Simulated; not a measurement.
# TaCuN2, BLYP +U with spin-orbit coupling: a self-consistent calculation at fixed positions

Program: an electronic-structure code (development build), plane waves with its own PAW datasets. The cell is strained, with displaced atoms. It was generated, and needn't be a real material.

## Input

Lengths are in Å, energies in eV and positions fractional. Keys for the starting density, mixing and convergence are left out.

```yaml
crystal:
  lattice:
    - [3.050495, -0.03166, -0.147288]
    - [-1.552666, 2.712671, 0.131995]
    - [-0.254723, -1.673003, 5.844298]
  atoms:
    - { symbol: Ta, position: [0.502558, 0.017361, 0.497548] }
    - { symbol: Cu, position: [0.017843, 0.996418, 0.002661] }
    - { symbol: "N", position: [0.102346, 0.237735, 0.360047] }
    - { symbol: "N", position: [0.89641, 0.766014, 0.642057] }
kpoints:
  mp_grid: { grid: [7, 7, 3], shift: [0.0, 0.5, 0.0] }
magnetization:
  noncollinear: true
  spin_orbit: true
scf:
  occupations: { method: methfessel_paxton, width: 0.0232 }
hamiltonian:
  pseudopotentials: { kind: paw_fr }
  xc: blyp
  hubbard:
    projectors: all-electron-ortho-atomic
    sites: [{ species: Ta, l: d, u: 7.95, j: 0.56 }]
basis:
  ecutwfc: 420
```

## Result

- Free energy: -17376.6728 eV per cell, -4344.1682 eV per atom (its zero depends on the PAW datasets)
- Energy extrapolated to zero smearing: -17376.6728 eV per cell
- Valence electrons: 42
- k-points at the start of the run: 74
- Spin: spinor wavefunctions, with every site's spin moment under 0.01 μB

Electrons near each atom are the smooth valence density's integral over a sphere (radii in Å: Ta 1.40, Cu 1.40, N 1.02). The spheres may overlap, only waves up to 11 Å⁻¹ are summed, and the values aren't ionic charges.

| Atom | Electrons |
|---|---|
| Ta 1 | 12.38 |
| Cu 2 | 18.37 |
| N 3 | 5.41 |
| N 4 | 5.35 |

Eigenvalues of the Hubbard occupation matrices (spin and orbital together):

- Ta 1 5d: 0.19 0.19 0.22 0.22 0.23 0.23 0.41 0.41 0.43 0.43

Long-wave Fourier components of the smooth valence density, as its integral over the cell times exp(-iG·r), in electrons:

| h k l | d, Å | Re | Im |
|---|---|---|---|
| 0 0 1 | 5.859 | 1.26 | -0.40 |
| 0 0 2 | 2.930 | 19.4 | -0.27 |
| 1 -1 0 | 2.679 | 12.5 | -2.30 |
| 0 1 -1 | 2.647 | 12.8 | 1.21 |
| 0 1 0 | 2.607 | 19.5 | -0.30 |
| 1 0 0 | 2.576 | 13.1 | -1.40 |
| 1 0 -1 | 2.561 | 18.4 | -1.44 |
| 1 -1 1 | 2.483 | 19.0 | -1.44 |
| 1 -1 -1 | 2.392 | 11.9 | -1.27 |
| 0 1 -2 | 2.256 | 11.5 | 0.08 |
| 1 0 1 | 2.197 | 11.4 | -1.57 |
| 0 1 1 | 2.183 | 3.80 | 0.54 |
| 1 0 -2 | 2.169 | 4.23 | -0.83 |
| 1 -1 2 | 2.027 | 3.90 | -2.39 |

This state isn't known to be the ground state.
